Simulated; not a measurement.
# Ca2Ni2Ge2B2, PBE with spin-orbit coupling: a self-consistent calculation at fixed positions

Program: an electronic-structure code (development build), plane waves with its own PAW datasets. The cell is a known structure type with other elements put in, then strained and with its atoms displaced. It was generated, and needn't be a real material.

## Input

Lengths are in Å, energies in eV and positions fractional. Keys for the starting density, mixing and convergence are left out.

```yaml
crystal:
  lattice:
    - [3.969421, 0.016585, 0.018586]
    - [0.016585, 3.984423, -0.028731]
    - [0.036059, -0.055743, 7.67796]
  atoms:
    - { symbol: Ca, position: [0.270993, 0.259226, 0.161416] }
    - { symbol: Ca, position: [0.695233, 0.771779, 0.841588] }
    - { symbol: Ni, position: [0.719467, 0.222949, 0.466202] }
    - { symbol: Ni, position: [0.286199, 0.753214, 0.478453] }
    - { symbol: Ge, position: [0.202038, 0.279181, 0.651962] }
    - { symbol: Ge, position: [0.686856, 0.745995, 0.353047] }
    - { symbol: B, position: [0.788219, 0.257684, 0.974728] }
    - { symbol: B, position: [0.22445, 0.76712, 0.013688] }
kpoints:
  mp_grid: { grid: [5, 5, 3], shift: [0.5, 0.0, 0.0] }
magnetization:
  noncollinear: true
  spin_orbit: true
scf:
  occupations: { method: fermi_dirac }
hamiltonian:
  pseudopotentials: { kind: paw_fr }
  xc: pbe
basis:
  ecutwfc: 420
```

## Result

- Free energy: -24209.3594 eV per cell, -3026.1699 eV per atom (its zero depends on the PAW datasets)
- Energy extrapolated to zero smearing: -24209.2888 eV per cell
- Valence electrons: 90
- k-points at the start of the run: 38
- Spin: spinor wavefunctions, with every site's spin moment under 0.01 μB

Electrons near each atom are the smooth valence density's integral over a sphere (radii in Å: Ca 1.40, Ni 1.38, Ge 1.40, B 1.15). The spheres may overlap, only waves up to 11 Å⁻¹ are summed, and the values aren't ionic charges.

| Atom | Electrons |
|---|---|
| Ca 1 | 8.89 |
| Ca 2 | 8.95 |
| Ni 3 | 18.10 |
| Ni 4 | 18.40 |
| Ge 5 | 12.97 |
| Ge 6 | 14.18 |
| B 7 | 2.48 |
| B 8 | 2.48 |

Long-wave Fourier components of the smooth valence density, as its integral over the cell times exp(-iG·r), in electrons:

| h k l | d, Å | Re | Im |
|---|---|---|---|
| 0 0 1 | 7.677 | -34.2 | -5.60 |
| 0 1 0 | 3.984 | 1.27 | 0.36 |
| 1 0 0 | 3.969 | -9.91 | -0.62 |
| 0 0 2 | 3.839 | 19.5 | 10.9 |
| 0 1 -1 | 3.557 | -6.44 | 0.20 |
| 1 0 1 | 3.539 | 11.8 | 5.70 |
| 0 1 1 | 3.515 | 4.31 | -1.58 |
| 1 0 -1 | 3.512 | -0.41 | -5.83 |
| 1 1 0 | 2.824 | -0.72 | -3.87 |
| 1 -1 0 | 2.800 | -1.49 | 12.2 |
| 0 1 -2 | 2.784 | 27.4 | -1.62 |
| 1 0 2 | 2.772 | -31.8 | -8.57 |
| 1 0 -2 | 2.746 | 24.3 | 9.03 |
| 0 1 2 | 2.744 | -21.5 | 4.84 |

This state isn't known to be the ground state.
